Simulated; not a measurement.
# CdTe, RPBE: a self-consistent calculation at fixed positions

Program: an electronic-structure code (development build), plane waves with its own PAW datasets. The system is an isolated atom, molecule or cluster in a periodic box.

## Input

Lengths are in Å, energies in eV and positions fractional. Keys for the starting density, mixing and convergence are left out.

```yaml
crystal:
  lattice:
    - [12.334557, 0.0, 0.0]
    - [0.0, 12.396967, 0.0]
    - [0.0, 0.0, 10.767347]
  atoms:
    - { symbol: Cd, position: [0.822246, 0.596954, 0.953151] }
    - { symbol: Te, position: [0.615058, 0.6612, 0.166119] }
kpoints:
  mp_grid: { grid: [1, 1, 1], shift: [0.0, 0.0, 0.0] }
magnetization:
  spin_polarized: false
scf:
  occupations: { method: fermi_dirac }
  lower_state_search: "off"
hamiltonian:
  pseudopotentials: { kind: paw }
  xc: rpbe
basis:
  ecutwfc: 420
```

## Result

- Free energy: -15249.2277 eV per cell, -7624.6139 eV per atom (its zero depends on the PAW datasets)
- Energy extrapolated to zero smearing: -15249.0519 eV per cell
- Valence electrons: 36
- k-points at the start of the run: 1
- Spin: not polarised

Electrons near each atom are the smooth valence density's integral over a sphere (radii in Å: Cd 1.40, Te 1.40). The spheres may overlap, only waves up to 11 Å⁻¹ are summed, and the values aren't ionic charges.

| Atom | Electrons |
|---|---|
| Cd 1 | 18.52 |
| Te 2 | 13.85 |

Long-wave Fourier components of the smooth valence density, as its integral over the cell times exp(-iG·r), in electrons:

| h k l | d, Å | Re | Im |
|---|---|---|---|
| 0 1 0 | 12.397 | -24.0 | 24.2 |
| 1 0 0 | 12.335 | -3.21 | 27.6 |
| 0 0 1 | 10.767 | 26.0 | -7.73 |
| 1 1 0 | 8.744 | -18.9 | -23.8 |
| 1 -1 0 | 8.744 | 17.2 | -14.3 |
| 0 1 1 | 8.129 | -10.8 | 18.8 |
| 0 1 -1 | 8.129 | -26.3 | 14.2 |
| 1 0 1 | 8.111 | 5.82 | 32.8 |
| 1 0 -1 | 8.111 | -1.42 | 9.01 |
| 1 1 1 | 6.788 | -25.9 | -18.1 |
| 1 1 -1 | 6.788 | -6.81 | -13.0 |
| 1 -1 1 | 6.788 | 18.2 | -26.0 |
| 1 -1 -1 | 6.788 | 0.90 | -4.11 |
| 0 2 0 | 6.199 | 0.10 | -29.2 |

This state isn't known to be the ground state.
